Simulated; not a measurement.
# In2Sb2, a composed functional: a self-consistent calculation at fixed positions

Program: an electronic-structure code (development build), plane waves with its own PAW datasets. The cell is a crystal's, with a point defect. It was generated, and needn't be a real material.

## Input

Lengths are in Å, energies in eV and positions fractional. Keys for the starting density, mixing and convergence are left out.

```yaml
crystal:
  lattice:
    - [5.628361, -0.094129, -0.093394]
    - [-0.088279, 5.245975, -0.044129]
    - [-0.050082, -0.025232, 2.882202]
  atoms:
    - { symbol: In, position: [0.989191, 0.520276, 0.165014] }
    - { symbol: Sb, position: [0.508877, 0.032903, 0.805127] }
    - { symbol: In, position: [0.020823, 0.000379, 0.986488] }
    - { symbol: Sb, position: [0.493475, 0.471773, 0.004372] }
kpoints:
  mp_grid: { grid: [3, 4, 6], shift: [0.0, 0.5, 0.0] }
magnetization:
  spin_polarized: false
scf:
  occupations: { method: fermi_dirac, width: 0.0221 }
  lower_state_search: "off"
hamiltonian:
  pseudopotentials: { kind: paw }
  xc:
    exchange: { pbe: { weight: 1.0, kappa: 1.075, mu: 0.2778 } }
    correlation: pbe
basis:
  ecutwfc: 420
```

## Result

- Free energy: -24378.7155 eV per cell, -6094.6789 eV per atom (its zero depends on the PAW datasets)
- Energy extrapolated to zero smearing: -24378.7132 eV per cell
- Valence electrons: 56
- k-points at the start of the run: 36
- Spin: not polarised

Electrons near each atom are the smooth valence density's integral over a sphere (radii in Å: In 1.40, Sb 1.40). The spheres may overlap, only waves up to 11 Å⁻¹ are summed, and the values aren't ionic charges.

| Atom | Electrons |
|---|---|
| In 1 | 11.74 |
| Sb 2 | 13.52 |
| In 3 | 11.73 |
| Sb 4 | 13.51 |

Long-wave Fourier components of the smooth valence density, as its integral over the cell times exp(-iG·r), in electrons:

| h k l | d, Å | Re | Im |
|---|---|---|---|
| 1 0 0 | 5.623 | -3.50 | -0.49 |
| 0 1 0 | 5.243 | 0.02 | -3.34 |
| 1 -1 0 | 3.902 | 0.10 | -6.00 |
| 1 1 0 | 3.772 | 0.03 | 4.30 |
| 0 0 1 | 2.881 | 22.5 | 2.21 |
| 2 0 0 | 2.812 | 30.6 | -1.12 |
| 0 2 0 | 2.622 | 27.7 | -2.13 |
| 1 0 -1 | 2.600 | -0.69 | 11.4 |
| 0 1 -1 | 2.544 | -4.00 | -14.8 |
| 1 0 1 | 2.529 | -0.61 | -12.7 |
| 2 -1 0 | 2.514 | 0.00 | -1.83 |
| 0 1 1 | 2.506 | 0.30 | 11.6 |
| 2 1 0 | 2.444 | -0.35 | -5.84 |
| 1 -2 0 | 2.408 | -2.04 | 0.84 |

This state isn't known to be the ground state.
